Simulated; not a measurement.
# Ti2N2Br2, PBE with spin-orbit coupling: a self-consistent calculation at fixed positions

Program: an electronic-structure code (development build), plane waves with its own PAW datasets. The cell matches entry 1537489 of the Crystallography Open Database, at 1.018 times its volume per atom.

## Input

Lengths are in Å, energies in eV and positions fractional. Keys for the starting density, mixing and convergence are left out.

```yaml
crystal:
  lattice:
    - [3.950616, 0.0, 0.0]
    - [0.0, 3.36914, 0.0]
    - [0.0, 0.0, 8.382107]
  atoms:
    - { symbol: Ti, position: [0.0, 0.5, 0.08] }
    - { symbol: Ti, position: [0.5, 0.0, 0.92] }
    - { symbol: "N", position: [0.0, 0.0, 0.95] }
    - { symbol: "N", position: [0.5, 0.5, 0.05] }
    - { symbol: Br, position: [0.0, 0.0, 0.33] }
    - { symbol: Br, position: [0.5, 0.5, 0.67] }
kpoints:
  mp_grid: { grid: [5, 5, 2], shift: [0.5, 0.5, 0.0] }
magnetization:
  noncollinear: true
  spin_orbit: true
scf:
  occupations: { method: fermi_dirac, width: 0.0209 }
hamiltonian:
  pseudopotentials: { kind: paw_fr }
  xc: pbe
basis:
  ecutwfc: 420
```

## Result

- Free energy: -11342.7352 eV per cell, -1890.4559 eV per atom (its zero depends on the PAW datasets)
- Energy extrapolated to zero smearing: -11342.7352 eV per cell
- Valence electrons: 48
- k-points at the start of the run: 18
- Spin: spinor wavefunctions, with every site's spin moment under 0.01 μB

Electrons near each atom are the smooth valence density's integral over a sphere (radii in Å: Ti 1.40, N 1.02, Br 1.40). The spheres may overlap, only waves up to 11 Å⁻¹ are summed, and the values aren't ionic charges.

| Atom | Electrons |
|---|---|
| Ti 1 | 11.57 |
| Ti 2 | 11.57 |
| N 3 | 5.01 |
| N 4 | 5.01 |
| Br 5 | 6.06 |
| Br 6 | 6.06 |

Long-wave Fourier components of the smooth valence density, as its integral over the cell times exp(-iG·r), in electrons:

| h k l | d, Å | Re | Im |
|---|---|---|---|
| 0 0 1 | 8.382 | 22.3 | 0.00 |
| 0 0 2 | 4.191 | 11.4 | 0.00 |
| 1 0 1 | 3.574 | 0.00 | -11.9 |
| 1 0 -1 | 3.574 | 0.00 | 11.9 |
| 0 1 1 | 3.126 | 0.00 | 3.89 |
| 0 1 -1 | 3.126 | 0.00 | -3.89 |
| 1 0 2 | 2.875 | 0.00 | -3.52 |
| 1 0 -2 | 2.875 | 0.00 | 3.52 |
| 0 0 3 | 2.794 | 9.81 | 0.00 |
| 0 1 2 | 2.626 | 0.00 | 18.0 |
| 0 1 -2 | 2.626 | 0.00 | -18.0 |
| 1 1 0 | 2.563 | -2.58 | 0.00 |
| 1 -1 0 | 2.563 | -2.58 | 0.00 |
| 1 1 1 | 2.451 | -6.82 | 0.00 |

This state isn't known to be the ground state.
